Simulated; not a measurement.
# CaPb3, r2SCAN: a self-consistent calculation at fixed positions

Program: an electronic-structure code (development build), plane waves with its own PAW datasets. The cell is a slab in vacuum. It was generated, and needn't be a real material.

## Input

Lengths are in Å, energies in eV and positions fractional. Keys for the starting density, mixing and convergence are left out.

```yaml
crystal:
  lattice:
    - [4.897428, 0.0, 0.0]
    - [-0.019479, -4.892328, 0.0]
    - [0.0, 0.0, 19.40719514]
  atoms:
    - { symbol: Ca, position: [0.999232, 0.973737, 0.56107356] }
    - { symbol: Pb, position: [0.503431, 0.504721, 0.56201811] }
    - { symbol: Pb, position: [0.492173, 0.984704, 0.43798189] }
    - { symbol: Pb, position: [0.997283, 0.495366, 0.4383661] }
kpoints:
  mp_grid: { grid: [4, 4, 1], shift: [0.0, 0.5, 0.0] }
magnetization:
  spin_polarized: false
scf:
  occupations: { method: fermi_dirac, width: 0.0179 }
  lower_state_search: "off"
hamiltonian:
  pseudopotentials: { kind: paw }
  xc: r2scan
efield:
  axis: 3
  dipole_correction: true
basis:
  ecutwfc: 500
```

## Result

- Free energy: -37584.4373 eV per cell, -9396.1093 eV per atom (its zero depends on the PAW datasets)
- Energy extrapolated to zero smearing: -37584.4372 eV per cell
- Valence electrons: 52
- k-points at the start of the run: 8
- Spin: not polarised

Electrons near each atom are the smooth valence density's integral over a sphere (radii in Å: Ca 1.40, Pb 1.40). The spheres may overlap, only waves up to 11 Å⁻¹ are summed, and the values aren't ionic charges.

| Atom | Electrons |
|---|---|
| Ca 1 | 8.33 |
| Pb 2 | 12.04 |
| Pb 3 | 11.95 |
| Pb 4 | 11.96 |

Long-wave Fourier components of the smooth valence density, as its integral over the cell times exp(-iG·r), in electrons:

| h k l | d, Å | Re | Im |
|---|---|---|---|
| 0 0 1 | 19.407 | -47.3 | -1.56 |
| 0 0 2 | 9.704 | 34.6 | 2.73 |
| 0 0 3 | 6.469 | -17.7 | -3.23 |
| 1 0 0 | 4.897 | -3.36 | -0.07 |
| 0 1 0 | 4.892 | -3.48 | 2.27 |
| 0 0 4 | 4.852 | 0.93 | 3.00 |
| 1 0 1 | 4.748 | 2.75 | -1.34 |
| 1 0 -1 | 4.748 | 3.20 | 1.48 |
| 0 1 1 | 4.744 | 2.81 | -3.52 |
| 0 1 -1 | 4.744 | 3.41 | -0.64 |
| 1 0 2 | 4.372 | -1.58 | 2.33 |
| 1 0 -2 | 4.372 | -2.39 | -2.44 |
| 0 1 2 | 4.369 | -1.60 | 3.99 |
| 0 1 -2 | 4.369 | -2.70 | -0.89 |

This state isn't known to be the ground state.
